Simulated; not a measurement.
# Cu4P8, PBEsol: a self-consistent calculation at fixed positions

Program: an electronic-structure code (development build), plane waves with its own PAW datasets. The cell is a known structure type with other elements put in, at an estimated volume. It was generated, and needn't be a real material.

## Input

Lengths are in Å, energies in eV and positions fractional. Keys for the starting density, mixing and convergence are left out.

```yaml
crystal:
  lattice:
    - [6.412472, 0.0, 0.0]
    - [0.0, 3.466875, 0.0]
    - [0.0, 0.0, 8.632439]
  atoms:
    - { symbol: Cu, position: [0.28038, 0.25, 0.16277] }
    - { symbol: Cu, position: [0.21962, 0.75, 0.66277] }
    - { symbol: Cu, position: [0.78038, 0.25, 0.33723] }
    - { symbol: Cu, position: [0.71962, 0.75, 0.83723] }
    - { symbol: P, position: [0.9049, 0.25, 0.6446] }
    - { symbol: P, position: [0.5951, 0.75, 0.1446] }
    - { symbol: P, position: [0.4049, 0.25, 0.8554] }
    - { symbol: P, position: [0.0951, 0.75, 0.3554] }
    - { symbol: P, position: [0.8908, 0.25, 0.0396] }
    - { symbol: P, position: [0.6092, 0.75, 0.5396] }
    - { symbol: P, position: [0.3908, 0.25, 0.4604] }
    - { symbol: P, position: [0.1092, 0.75, 0.9604] }
kpoints:
  mp_grid: { grid: [3, 5, 2], shift: [0.5, 0.0, 0.0] }
magnetization:
  spin_polarized: false
scf:
  occupations: { method: fermi_dirac }
  lower_state_search: "off"
hamiltonian:
  pseudopotentials: { kind: paw }
  xc: pbesol
basis:
  ecutwfc: 420
```

## Result

- Free energy: -32269.9770 eV per cell, -2689.1648 eV per atom (its zero depends on the PAW datasets)
- Energy extrapolated to zero smearing: -32269.8702 eV per cell
- Valence electrons: 116
- k-points at the start of the run: 12
- Spin: not polarised

Electrons near each atom are the smooth valence density's integral over a sphere (radii in Å: Cu 1.40, P 1.39). The spheres may overlap, only waves up to 11 Å⁻¹ are summed, and the values aren't ionic charges.

| Atom | Electrons |
|---|---|
| Cu 1 | 18.40 |
| Cu 2 | 18.40 |
| Cu 3 | 18.40 |
| Cu 4 | 18.40 |
| P 5 | 4.16 |
| P 6 | 4.16 |
| P 7 | 4.16 |
| P 8 | 4.16 |
| P 9 | 4.51 |
| P 10 | 4.51 |
| P 11 | 4.51 |
| P 12 | 4.51 |

Long-wave Fourier components of the smooth valence density, as its integral over the cell times exp(-iG·r), in electrons:

| h k l | d, Å | Re | Im |
|---|---|---|---|
| 1 0 1 | 5.148 | -3.49 | 0.00 |
| 1 0 -1 | 5.148 | -3.49 | 0.00 |
| 0 0 2 | 4.316 | -22.6 | 0.00 |
| 1 0 2 | 3.581 | -46.4 | 0.00 |
| 1 0 -2 | 3.581 | 46.4 | 0.00 |
| 0 1 1 | 3.217 | -46.8 | 0.00 |
| 0 1 -1 | 3.217 | 46.8 | 0.00 |
| 2 0 0 | 3.206 | -51.0 | 0.00 |
| 2 0 1 | 3.006 | 15.2 | 0.00 |
| 2 0 -1 | 3.006 | -15.2 | 0.00 |
| 1 1 1 | 2.876 | -27.5 | 0.00 |
| 1 1 -1 | 2.876 | -27.5 | 0.00 |
| 1 -1 1 | 2.876 | 27.5 | 0.00 |
| 1 -1 -1 | 2.876 | 27.5 | 0.00 |

This state isn't known to be the ground state.
